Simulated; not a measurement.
# SnCsAu, a composed functional: a self-consistent calculation at fixed positions

Program: an electronic-structure code (development build), plane waves with its own PAW datasets. The cell is a known structure type with other elements put in, at an estimated volume, with no exact symmetry. It was generated, and needn't be a real material.

## Input

Lengths are in Å, energies in eV and positions fractional. Keys for the starting density, mixing and convergence are left out.

```yaml
crystal:
  lattice:
    - [-0.06252055, 3.69603524, 3.6960522]
    - [3.52754218, 0.05319274, 3.58033891]
    - [3.57336625, 3.62614502, 0.00736968]
  atoms:
    - { symbol: Sn, position: [0.986415, 0.012739, 0.008831] }
    - { symbol: Cs, position: [0.49054, 0.495813, 0.52288] }
    - { symbol: Au, position: [0.254848, 0.258705, 0.260144] }
kpoints:
  mp_grid: { grid: [4, 5, 4], shift: [0.0, 0.0, 0.5] }
magnetization:
  spin_polarized: false
scf:
  occupations: { method: fermi_dirac, width: 0.0838 }
  lower_state_search: "off"
hamiltonian:
  pseudopotentials: { kind: paw }
  xc: { exchange: { rpbe: 0.48, b88: 0.52 }, correlation: pbe }
basis:
  ecutwfc: 420
```

## Result

- Free energy: -24902.6400 eV per cell, -8300.8800 eV per atom (its zero depends on the PAW datasets)
- Energy extrapolated to zero smearing: -24902.5973 eV per cell
- Valence electrons: 42
- k-points at the start of the run: 40
- Spin: not polarised

Electrons near each atom are the smooth valence density's integral over a sphere (radii in Å: Sn 1.40, Cs 1.40, Au 1.40). The spheres may overlap, only waves up to 11 Å⁻¹ are summed, and the values aren't ionic charges.

| Atom | Electrons |
|---|---|
| Sn 1 | 12.10 |
| Cs 2 | 6.79 |
| Au 3 | 17.82 |

Long-wave Fourier components of the smooth valence density, as its integral over the cell times exp(-iG·r), in electrons:

| h k l | d, Å | Re | Im |
|---|---|---|---|
| 1 0 0 | 4.271 | 4.81 | -14.3 |
| 1 1 1 | 4.173 | 7.49 | 14.3 |
| 0 0 1 | 4.164 | 4.40 | -14.5 |
| 0 1 0 | 4.093 | 4.46 | -15.5 |
| 1 0 1 | 3.633 | 0.00 | 1.21 |
| 1 1 0 | 3.632 | 0.00 | 1.55 |
| 0 1 1 | 3.580 | -0.10 | -0.14 |
| 2 1 1 | 2.613 | 19.3 | -1.57 |
| 1 0 -1 | 2.589 | 19.1 | 1.74 |
| 1 -1 0 | 2.555 | 18.8 | 1.45 |
| 1 1 2 | 2.545 | 18.5 | -3.21 |
| 0 1 -1 | 2.526 | 18.6 | 0.24 |
| 1 2 1 | 2.512 | 18.2 | -2.92 |
| 2 1 0 | 2.227 | 5.74 | 8.61 |

This state isn't known to be the ground state.
